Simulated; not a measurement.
# Cu4Pb2O4, PBE: a self-consistent calculation at fixed positions

Program: an electronic-structure code (development build), plane waves with its own PAW datasets. The cell is a slab in vacuum. It was generated, and needn't be a real material.

## Input

Lengths are in Å, energies in eV and positions fractional. Keys for the starting density, mixing and convergence are left out.

```yaml
crystal:
  lattice:
    - [5.808649, 0.0, 0.0]
    - [2.614526, -5.004568, 0.0]
    - [0.0, 0.0, 13.220951]
  atoms:
    - { symbol: Cu, position: [0.645071, 0.764757, 0.295951] }
    - { symbol: Cu, position: [0.174143, 0.789679, 0.302204] }
    - { symbol: Pb, position: [0.012074, 0.570191, 0.063294] }
    - { symbol: Pb, position: [0.704052, 0.230828, 0.171341] }
    - { symbol: O, position: [0.089886, 0.934267, 0.063515] }
    - { symbol: O, position: [0.436624, 0.358992, 0.304098] }
    - { symbol: O, position: [0.682926, 0.861877, 0.171272] }
    - { symbol: O, position: [0.960105, 0.128033, 0.287245] }
    - { symbol: Cu, position: [0.366405, 0.906769, 0.118859] }
    - { symbol: Cu, position: [0.176367, 0.230779, 0.301325] }
kpoints:
  mp_grid: { grid: [4, 4, 1], shift: [0.5, 0.5, 0.0] }
magnetization:
  spin_polarized: false
scf:
  occupations: { method: fermi_dirac }
  lower_state_search: "off"
hamiltonian:
  pseudopotentials: { kind: paw }
  xc: pbe
basis:
  ecutwfc: 420
```

## Result

- Free energy: -52575.3795 eV per cell, -5257.5380 eV per atom (its zero depends on the PAW datasets)
- Energy extrapolated to zero smearing: -52575.3726 eV per cell
- Valence electrons: 128
- k-points at the start of the run: 8
- Spin: not polarised

Electrons near each atom are the smooth valence density's integral over a sphere (radii in Å: Cu 1.40, Pb 1.40, O 0.95). The spheres may overlap, only waves up to 11 Å⁻¹ are summed, and the values aren't ionic charges.

| Atom | Electrons |
|---|---|
| Cu 1 | 18.62 |
| Cu 2 | 18.87 |
| Pb 3 | 11.83 |
| Pb 4 | 12.21 |
| O 5 | 5.66 |
| O 6 | 5.53 |
| O 7 | 5.76 |
| O 8 | 5.94 |
| Cu 9 | 19.30 |
| Cu 10 | 19.53 |

Long-wave Fourier components of the smooth valence density, as the integral over the cell of the density times exp(-iG·r), in electrons:

| h k l | d, Å | Re | Im |
|---|---|---|---|
| 0 0 1 | 13.221 | 20.1 | -102 |
| 0 0 2 | 6.611 | -48.7 | -7.70 |
| 1 0 0 | 5.148 | 3.85 | -18.9 |
| 0 1 0 | 5.005 | 22.5 | 17.8 |
| 1 1 0 | 4.896 | -7.16 | -18.9 |
| 1 0 1 | 4.798 | -11.5 | 2.22 |
| 1 0 -1 | 4.798 | 14.9 | -0.89 |
| 0 1 1 | 4.681 | 17.6 | -12.1 |
| 0 1 -1 | 4.681 | -4.82 | 27.1 |
| 1 1 1 | 4.592 | -17.6 | 2.06 |
| 1 1 -1 | 4.592 | 15.0 | -7.18 |
| 0 0 3 | 4.407 | 28.0 | 10.1 |
| 1 0 2 | 4.062 | 15.8 | 9.29 |
| 1 0 -2 | 4.062 | -0.77 | -5.93 |

This state isn't known to be the ground state.
